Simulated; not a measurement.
# Hf2Sb4, r2SCAN: a self-consistent calculation at fixed positions

Program: an electronic-structure code (development build), plane waves with its own PAW datasets. The cell is a known structure type with other elements put in, at an estimated volume. It was generated, and needn't be a real material.

## Input

Lengths are in Å, energies in eV and positions fractional. Keys for the starting density, mixing and convergence are left out.

```yaml
crystal:
  lattice:
    - [6.056404, 0.0, 0.0]
    - [0.0, 6.92768, 0.0]
    - [0.0, 0.0, 3.371732]
  atoms:
    - { symbol: Hf, position: [0.0, 0.0, 0.0] }
    - { symbol: Hf, position: [0.5, 0.5, 0.5] }
    - { symbol: Sb, position: [0.1701, 0.3671, 0.0] }
    - { symbol: Sb, position: [0.8299, 0.6329, 0.0] }
    - { symbol: Sb, position: [0.6701, 0.1329, 0.5] }
    - { symbol: Sb, position: [0.3299, 0.8671, 0.5] }
kpoints:
  mp_grid: { grid: [3, 3, 5], shift: [0.5, 0.0, 0.0] }
magnetization:
  spin_polarized: false
scf:
  occupations: { method: gaussian, width: 0.22 }
  lower_state_search: "off"
hamiltonian:
  pseudopotentials: { kind: paw }
  xc: r2scan
basis:
  ecutwfc: 500
```

## Result

- Free energy: -57462.2259 eV per cell, -9577.0376 eV per atom (its zero depends on the PAW datasets)
- Energy extrapolated to zero smearing: -57462.1598 eV per cell
- Valence electrons: 112
- k-points at the start of the run: 12
- Spin: not polarised

Electrons near each atom are the smooth valence density's integral over a sphere (radii in Å: Hf 1.40, Sb 1.40). The spheres may overlap, only waves up to 11 Å⁻¹ are summed, and the values aren't ionic charges.

| Atom | Electrons |
|---|---|
| Hf 1 | 24.19 |
| Hf 2 | 24.19 |
| Sb 3 | 13.39 |
| Sb 4 | 13.39 |
| Sb 5 | 13.39 |
| Sb 6 | 13.39 |

Long-wave Fourier components of the smooth valence density, as its integral over the cell times exp(-iG·r), in electrons:

| h k l | d, Å | Re | Im |
|---|---|---|---|
| 1 1 0 | 4.560 | 27.8 | 0.00 |
| 1 -1 0 | 4.560 | 27.8 | 0.00 |
| 0 2 0 | 3.464 | 34.0 | 0.00 |
| 0 1 1 | 3.032 | 10.9 | 0.00 |
| 0 1 -1 | 3.032 | 10.9 | 0.00 |
| 2 0 0 | 3.028 | 15.6 | 0.00 |
| 1 2 0 | 3.007 | 31.3 | 0.00 |
| 1 -2 0 | 3.007 | -31.3 | 0.00 |
| 1 0 1 | 2.946 | 51.2 | 0.00 |
| 1 0 -1 | 2.946 | 51.2 | 0.00 |
| 2 1 0 | 2.775 | -20.8 | 0.00 |
| 2 -1 0 | 2.775 | 20.8 | 0.00 |
| 1 1 1 | 2.711 | -21.1 | 0.00 |
| 1 1 -1 | 2.711 | -21.1 | 0.00 |

This state isn't known to be the ground state.
